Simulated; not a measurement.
# Si4Os4Nb5, r2SCAN: a self-consistent calculation at fixed positions

Program: an electronic-structure code (development build), plane waves with its own PAW datasets. The cell is a known structure type with other elements put in, at an estimated volume. It was generated, and needn't be a real material.

## Input

Lengths are in Å, energies in eV and positions fractional. Keys for the starting density, mixing and convergence are left out.

```yaml
crystal:
  lattice:
    - [0.0, 0.0, 3.628251]
    - [5.134816, -5.134816, 1.814126]
    - [5.134816, 5.134816, -1.814126]
  atoms:
    - { symbol: Si, position: [0.2481, 0.1923, 0.6885] }
    - { symbol: Si, position: [0.4404, 0.3115, 0.1923] }
    - { symbol: Si, position: [0.7519, 0.8077, 0.3115] }
    - { symbol: Si, position: [0.5596, 0.6885, 0.8077] }
    - { symbol: Os, position: [0.39695, 0.68469, 0.47859] }
    - { symbol: Os, position: [0.08164, 0.52141, 0.68469] }
    - { symbol: Os, position: [0.60305, 0.31531, 0.52141] }
    - { symbol: Os, position: [0.91836, 0.47859, 0.31531] }
    - { symbol: Nb, position: [0.12863, 0.06713, 0.32439] }
    - { symbol: Nb, position: [0.19576, 0.67561, 0.06713] }
    - { symbol: Nb, position: [0.87137, 0.93287, 0.67561] }
    - { symbol: Nb, position: [0.80424, 0.32439, 0.93287] }
    - { symbol: Nb, position: [0.5, 0.0, 0.0] }
kpoints:
  mp_grid: { grid: [5, 3, 3], shift: [0.0, 0.0, 0.0] }
magnetization:
  spin_polarized: false
scf:
  occupations: { method: fermi_dirac, width: 0.0236 }
  lower_state_search: "off"
hamiltonian:
  pseudopotentials: { kind: paw }
  xc: r2scan
basis:
  ecutwfc: 500
```

## Result

- Free energy: -70971.6122 eV per cell, -5459.3548 eV per atom (its zero depends on the PAW datasets)
- Energy extrapolated to zero smearing: -70971.6073 eV per cell
- Valence electrons: 145
- k-points at the start of the run: 23
- Spin: not polarised

Electrons near each atom are the smooth valence density's integral over a sphere (radii in Å: Si 1.40, Os 1.40, Nb 1.40). The spheres may overlap, only waves up to 11 Å⁻¹ are summed, and the values aren't ionic charges.

| Atom | Electrons |
|---|---|
| Si 1 | 4.35 |
| Si 2 | 4.35 |
| Si 3 | 4.35 |
| Si 4 | 4.35 |
| Os 5 | 15.47 |
| Os 6 | 15.47 |
| Os 7 | 15.47 |
| Os 8 | 15.47 |
| Nb 9 | 11.38 |
| Nb 10 | 11.38 |
| Nb 11 | 11.38 |
| Nb 12 | 11.38 |
| Nb 13 | 11.45 |

Long-wave Fourier components of the smooth valence density, as its integral over the cell times exp(-iG·r), in electrons:

| h k l | d, Å | Re | Im |
|---|---|---|---|
| 0 0 1 | 7.262 | -18.1 | 0.00 |
| 0 1 0 | 7.262 | -18.1 | 0.00 |
| 0 1 1 | 5.135 | 12.7 | 0.00 |
| 0 1 -1 | 5.135 | 12.7 | 0.00 |
| 0 0 2 | 3.631 | 10.4 | 0.00 |
| 0 2 0 | 3.631 | 10.4 | 0.00 |
| 1 0 -1 | 3.421 | 6.83 | 0.00 |
| 1 0 0 | 3.421 | 6.83 | 0.00 |
| 1 1 0 | 3.421 | 6.82 | 0.00 |
| 1 1 -1 | 3.421 | 6.82 | 0.00 |
| 0 1 2 | 3.248 | 9.21 | 0.00 |
| 0 2 1 | 3.248 | -7.41 | 0.00 |
| 0 2 -1 | 3.248 | 9.21 | 0.00 |
| 0 1 -2 | 3.248 | -7.42 | 0.00 |

This state isn't known to be the ground state.
